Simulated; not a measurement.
# In3GaCa4Au4, PBE: a self-consistent calculation at fixed positions

Program: an electronic-structure code (development build), plane waves with its own PAW datasets. The cell is a crystal's, with a point defect. It was generated, and needn't be a real material.

## Input

Lengths are in Å, energies in eV and positions fractional. Keys for the starting density, mixing and convergence are left out.

```yaml
crystal:
  lattice:
    - [7.607144, 0.033005, 0.046247]
    - [0.02054, 4.584096, 0.018112]
    - [0.052587, 0.033094, 8.355367]
  atoms:
    - { symbol: In, position: [0.160524, 0.252226, 0.073362] }
    - { symbol: In, position: [0.332825, 0.753095, 0.577041] }
    - { symbol: In, position: [0.663478, 0.255175, 0.436411] }
    - { symbol: Ga, position: [0.840073, 0.728778, 0.944333] }
    - { symbol: Ca, position: [0.025061, 0.245619, 0.694825] }
    - { symbol: Ca, position: [0.473169, 0.746381, 0.185295] }
    - { symbol: Ca, position: [0.513975, 0.264793, 0.820386] }
    - { symbol: Ca, position: [0.974236, 0.769946, 0.311424] }
    - { symbol: Au, position: [0.276073, 0.241155, 0.382624] }
    - { symbol: Au, position: [0.226153, 0.741651, 0.885958] }
    - { symbol: Au, position: [0.777066, 0.268133, 0.107313] }
    - { symbol: Au, position: [0.716738, 0.754327, 0.605721] }
kpoints:
  mp_grid: { grid: [3, 4, 2], shift: [0.0, 0.5, 0.5] }
magnetization:
  spin_polarized: false
scf:
  occupations: { method: fermi_dirac }
  lower_state_search: "off"
hamiltonian:
  pseudopotentials: { kind: paw }
  xc: pbe
basis:
  ecutwfc: 420
```

## Result

- Free energy: -80449.2792 eV per cell, -6704.1066 eV per atom (its zero depends on the PAW datasets)
- Energy extrapolated to zero smearing: -80449.1871 eV per cell
- Valence electrons: 168
- k-points at the start of the run: 12
- Spin: not polarised

Electrons near each atom are the smooth valence density's integral over a sphere (radii in Å: In 1.40, Ga 1.40, Ca 1.40, Au 1.40). The spheres may overlap, only waves up to 11 Å⁻¹ are summed, and the values aren't ionic charges.

| Atom | Electrons |
|---|---|
| In 1 | 11.53 |
| In 2 | 11.54 |
| In 3 | 11.53 |
| Ga 4 | 11.88 |
| Ca 5 | 8.38 |
| Ca 6 | 8.39 |
| Ca 7 | 8.40 |
| Ca 8 | 8.40 |
| Au 9 | 17.88 |
| Au 10 | 17.90 |
| Au 11 | 17.88 |
| Au 12 | 17.87 |

Long-wave Fourier components of the smooth valence density, as its integral over the cell times exp(-iG·r), in electrons:

| h k l | d, Å | Re | Im |
|---|---|---|---|
| 0 0 1 | 8.355 | 1.74 | -0.63 |
| 1 0 0 | 7.606 | -0.14 | -0.73 |
| 1 0 1 | 5.659 | 18.5 | -0.96 |
| 1 0 -1 | 5.590 | 16.3 | 1.16 |
| 0 1 0 | 4.584 | -2.73 | 0.85 |
| 0 0 2 | 4.177 | 16.3 | -0.51 |
| 0 1 1 | 4.032 | -32.2 | -0.89 |
| 0 1 -1 | 4.005 | 22.6 | 1.20 |
| 1 1 0 | 3.941 | -0.41 | -2.81 |
| 1 -1 0 | 3.911 | 1.40 | -2.48 |
| 2 0 0 | 3.803 | -44.2 | 1.32 |
| 1 0 2 | 3.681 | 27.4 | 6.71 |
| 1 0 -2 | 3.643 | -26.9 | 5.95 |
| 1 1 1 | 3.583 | 12.0 | 1.30 |

This state isn't known to be the ground state.
